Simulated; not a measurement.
# PaNa3F8, a composed functional: a self-consistent calculation at fixed positions

Program: an electronic-structure code (development build), plane waves with its own PAW datasets. The cell matches entry 4337364 of the Crystallography Open Database, at 1.047 times its volume per atom.

## Input

Lengths are in Å, energies in eV and positions fractional. Keys for the starting density, mixing and convergence are left out.

```yaml
crystal:
  lattice:
    - [0.0, 5.524724, 0.0]
    - [5.524724, 0.0, 0.0]
    - [2.762362, 2.762362, -5.507058]
  atoms:
    - { symbol: Pa, position: [0.0, 0.0, 0.0] }
    - { symbol: Na, position: [0.25, 0.75, 0.5] }
    - { symbol: Na, position: [0.75, 0.25, 0.5] }
    - { symbol: Na, position: [0.5, 0.5, 0.0] }
    - { symbol: F, position: [0.35021, 0.35021, 0.76618] }
    - { symbol: F, position: [0.35021, 0.88361, 0.76618] }
    - { symbol: F, position: [0.88361, 0.88361, 0.76618] }
    - { symbol: F, position: [0.88361, 0.35021, 0.76618] }
    - { symbol: F, position: [0.64979, 0.11639, 0.23382] }
    - { symbol: F, position: [0.64979, 0.64979, 0.23382] }
    - { symbol: F, position: [0.11639, 0.64979, 0.23382] }
    - { symbol: F, position: [0.11639, 0.11639, 0.23382] }
kpoints:
  mp_grid: { grid: [4, 4, 3], shift: [0.0, 0.0, 0.0] }
magnetization:
  spin_polarized: false
scf:
  occupations: { method: tetrahedron }
  lower_state_search: "off"
hamiltonian:
  pseudopotentials: { kind: paw }
  xc: { exchange: { pbe: 0.39, slater: 0.61 }, correlation: pbe }
basis:
  ecutwfc: 420
```

## Result

- Free energy: -24126.4226 eV per cell, -2010.5352 eV per atom (its zero depends on the PAW datasets)
- Valence electrons: 96
- k-points at the start of the run: 17
- Spin: not polarised

Electrons near each atom are the smooth valence density's integral over a sphere (radii in Å: Pa 1.40, Na 1.40, F 0.96). The spheres may overlap, only waves up to 11 Å⁻¹ are summed, and the values aren't ionic charges.

| Atom | Electrons |
|---|---|
| Pa 1 | 9.75 |
| Na 2 | 8.29 |
| Na 3 | 8.29 |
| Na 4 | 8.28 |
| F 5 | 6.69 |
| F 6 | 6.69 |
| F 7 | 6.69 |
| F 8 | 6.69 |
| F 9 | 6.69 |
| F 10 | 6.69 |
| F 11 | 6.69 |
| F 12 | 6.69 |

Long-wave Fourier components of the smooth valence density, as its integral over the cell times exp(-iG·r), in electrons:

| h k l | d, Å | Re | Im |
|---|---|---|---|
| 0 0 1 | 5.507 | 6.41 | 0.00 |
| 0 1 0 | 4.938 | 4.59 | 0.00 |
| 0 1 1 | 4.938 | 4.59 | 0.00 |
| 1 0 0 | 4.938 | 4.59 | 0.00 |
| 1 0 1 | 4.938 | 4.59 | 0.00 |
| 1 1 1 | 3.907 | -0.11 | 0.00 |
| 1 -1 0 | 3.907 | -0.11 | 0.00 |
| 1 1 0 | 3.186 | 25.7 | 0.00 |
| 1 1 2 | 3.186 | 25.7 | 0.00 |
| 1 -1 1 | 3.186 | 25.7 | 0.00 |
| 1 -1 -1 | 3.186 | 25.7 | 0.00 |
| 0 1 2 | 3.058 | -4.72 | 0.00 |
| 0 1 -1 | 3.058 | -4.72 | 0.00 |
| 1 0 2 | 3.058 | -4.72 | 0.00 |

This state isn't known to be the ground state.
